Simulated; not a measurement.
# Si8C9, r2SCAN: a self-consistent calculation at fixed positions

Program: an electronic-structure code (development build), plane waves with its own PAW datasets. The cell is a slab in vacuum. It was generated, and needn't be a real material.

## Input

Lengths are in Å, energies in eV and positions fractional. Keys for the starting density, mixing and convergence are left out.

```yaml
crystal:
  lattice:
    - [9.32246469, 0.0, 0.0]
    - [-4.66123235, 8.07349125, 0.0]
    - [0.0, 0.0, 12.0]
  atoms:
    - { symbol: Si, position: [0.0, 0.333333333, 0.5] }
    - { symbol: Si, position: [0.0, 0.666666667, 0.5] }
    - { symbol: Si, position: [0.333333333, 0.0, 0.5] }
    - { symbol: Si, position: [0.333333333, 0.333333333, 0.5] }
    - { symbol: Si, position: [0.333333333, 0.666666667, 0.5] }
    - { symbol: Si, position: [0.666666667, 0.0, 0.5] }
    - { symbol: Si, position: [0.666666667, 0.333333333, 0.5] }
    - { symbol: Si, position: [0.666666667, 0.666666667, 0.5] }
    - { symbol: C, position: [0.111697385, 0.223394769, 0.5], spin: 1.0 }
    - { symbol: C, position: [0.111111111, 0.555555556, 0.5] }
    - { symbol: C, position: [0.111697385, 0.888302615, 0.5], spin: 1.0 }
    - { symbol: C, position: [0.444444444, 0.222222222, 0.5] }
    - { symbol: C, position: [0.444444444, 0.555555556, 0.5] }
    - { symbol: C, position: [0.444444444, 0.888888889, 0.5] }
    - { symbol: C, position: [0.777777778, 0.222222222, 0.5] }
    - { symbol: C, position: [0.777777778, 0.555555556, 0.5] }
    - { symbol: C, position: [0.776605231, 0.888302615, 0.5], spin: 1.0 }
kpoints:
  mp_grid: { grid: [3, 3, 1], shift: [0.0, 0.0, 0.0] }
magnetization:
  spin_polarized: true
scf:
  occupations: { method: gaussian, width: 0.0159 }
hamiltonian:
  pseudopotentials: { kind: paw }
  xc: r2scan
basis:
  ecutwfc: 500
total_charge: -1
```

## Result

- Free energy: -7365.6103 eV per cell, -433.2712 eV per atom (its zero depends on the PAW datasets)
- Energy extrapolated to zero smearing: -7365.6103 eV per cell
- Valence electrons: 69
- k-points at the start of the run: 5 (the crystal's symmetry wasn't imposed)
- Spin: collinear
- Total spin moment of the cell: about 1.0 μB

Electrons near each atom are the smooth valence density's integral over a sphere (radii in Å: Si 1.40, C 1.06). The spheres may overlap, only waves up to 11 Å⁻¹ are summed, and the values aren't ionic charges. The spin moments are the program's own, from other spheres that don't overlap.

| Atom | Electrons | Spin moment, μB |
|---|---|---|
| Si 1 | 4.39 | 0.00 |
| Si 2 | 4.39 | 0.00 |
| Si 3 | 4.39 | 0.00 |
| Si 4 | 4.39 | 0.01 |
| Si 5 | 4.39 | 0.00 |
| Si 6 | 4.39 | 0.00 |
| Si 7 | 4.40 | 0.00 |
| Si 8 | 4.39 | 0.01 |
| C 9 | 3.79 | 0.45 |
| C 10 | 4.19 | 0.00 |
| C 11 | 3.78 | -0.39 |
| C 12 | 4.21 | 0.00 |
| C 13 | 4.20 | 0.05 |
| C 14 | 4.19 | 0.00 |
| C 15 | 4.21 | 0.00 |
| C 16 | 4.21 | 0.00 |
| C 17 | 3.79 | 0.45 |

Long-wave Fourier components of the smooth valence density, as its integral over the cell times exp(-iG·r), in electrons:

| h k l | d, Å | Re | Im |
|---|---|---|---|
| 0 0 1 | 12.000 | -65.0 | 0.00 |
| 1 -1 0 | 8.073 | -3.19 | 0.02 |
| 0 1 0 | 8.073 | -3.21 | 0.00 |
| 1 0 0 | 8.073 | -3.21 | 0.00 |
| 1 -1 1 | 6.699 | 3.00 | -0.01 |
| 1 -1 -1 | 6.699 | 3.00 | -0.01 |
| 0 1 1 | 6.699 | 3.02 | 0.01 |
| 0 1 -1 | 6.699 | 3.02 | 0.01 |
| 1 0 1 | 6.699 | 3.02 | -0.01 |
| 1 0 -1 | 6.699 | 3.02 | -0.01 |
| 0 0 2 | 6.000 | 54.8 | 0.00 |
| 1 -1 2 | 4.816 | -2.51 | -0.01 |
| 1 -1 -2 | 4.816 | -2.51 | -0.01 |
| 0 1 2 | 4.816 | -2.52 | -0.03 |

This state isn't known to be the ground state.
